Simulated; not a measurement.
# SnLuAu, a composed functional: a self-consistent calculation at fixed positions

Program: an electronic-structure code (development build), plane waves with its own PAW datasets. The cell is a known structure type with other elements put in, then strained and with its atoms displaced. It was generated, and needn't be a real material.

## Input

Lengths are in Å, energies in eV and positions fractional. Keys for the starting density, mixing and convergence are left out.

```yaml
crystal:
  lattice:
    - [0.000583, 3.383593, 3.225298]
    - [3.362042, -0.068143, 3.294023]
    - [3.305095, 3.395372, -0.011196]
  atoms:
    - { symbol: Sn, position: [0.031484, 0.005732, 0.022081] }
    - { symbol: Lu, position: [0.53123, 0.494782, 0.462954] }
    - { symbol: Au, position: [0.289743, 0.228519, 0.275514] }
kpoints:
  mp_grid: { grid: [3, 3, 3], shift: [0, 0, 0] }
magnetization:
  spin_polarized: false
scf:
  occupations: { method: methfessel_paxton, width: 0.013 }
hamiltonian:
  pseudopotentials: { kind: paw }
  xc: { preset: r2scan0, exx: 0.14 }
basis:
  ecutwfc: 500
```

## Result

The hybrid ran on the mesh above. Its free energy and density were then corrected to a 5×5×5 mesh, by adding the change that an r2SCAN run showed between the two meshes.

- Free energy: -33943.8325 eV per cell, -11314.6108 eV per atom (its zero depends on the PAW datasets)
- Valence electrons: 58
- k-points at the start of the run: 14
- Spin: not polarised

Electrons near each atom are the smooth valence density's integral over a sphere (radii in Å: Sn 1.40, Lu 1.40, Au 1.40). The spheres may overlap, only waves up to 11 Å⁻¹ are summed, and the values aren't ionic charges.

| Atom | Electrons |
|---|---|
| Sn 1 | 12.32 |
| Lu 2 | 22.84 |
| Au 3 | 18.08 |

Long-wave Fourier components of the smooth valence density, as the integral over the cell of the density times exp(-iG·r), in electrons:

| h k l | d, Å | Re | Im |
|---|---|---|---|
| 0 1 0 | 3.930 | -7.67 | -15.1 |
| 0 0 1 | 3.841 | -11.4 | -19.7 |
| 1 1 1 | 3.826 | -6.30 | 8.57 |
| 1 0 0 | 3.822 | -12.8 | -11.7 |
| 1 0 1 | 3.422 | 15.0 | 2.88 |
| 0 1 1 | 3.333 | 13.5 | 3.57 |
| 1 1 0 | 3.264 | 13.7 | -3.50 |
| 1 -1 0 | 2.407 | 29.4 | -7.86 |
| 0 1 -1 | 2.391 | 29.6 | 0.38 |
| 1 1 2 | 2.368 | 27.7 | -2.59 |
| 1 2 1 | 2.352 | 29.1 | -2.29 |
| 2 1 1 | 2.335 | 27.2 | -9.66 |
| 1 0 -1 | 2.312 | 28.0 | -7.12 |
| 1 -1 1 | 2.076 | -11.7 | -7.91 |

This state isn't known to be the ground state.
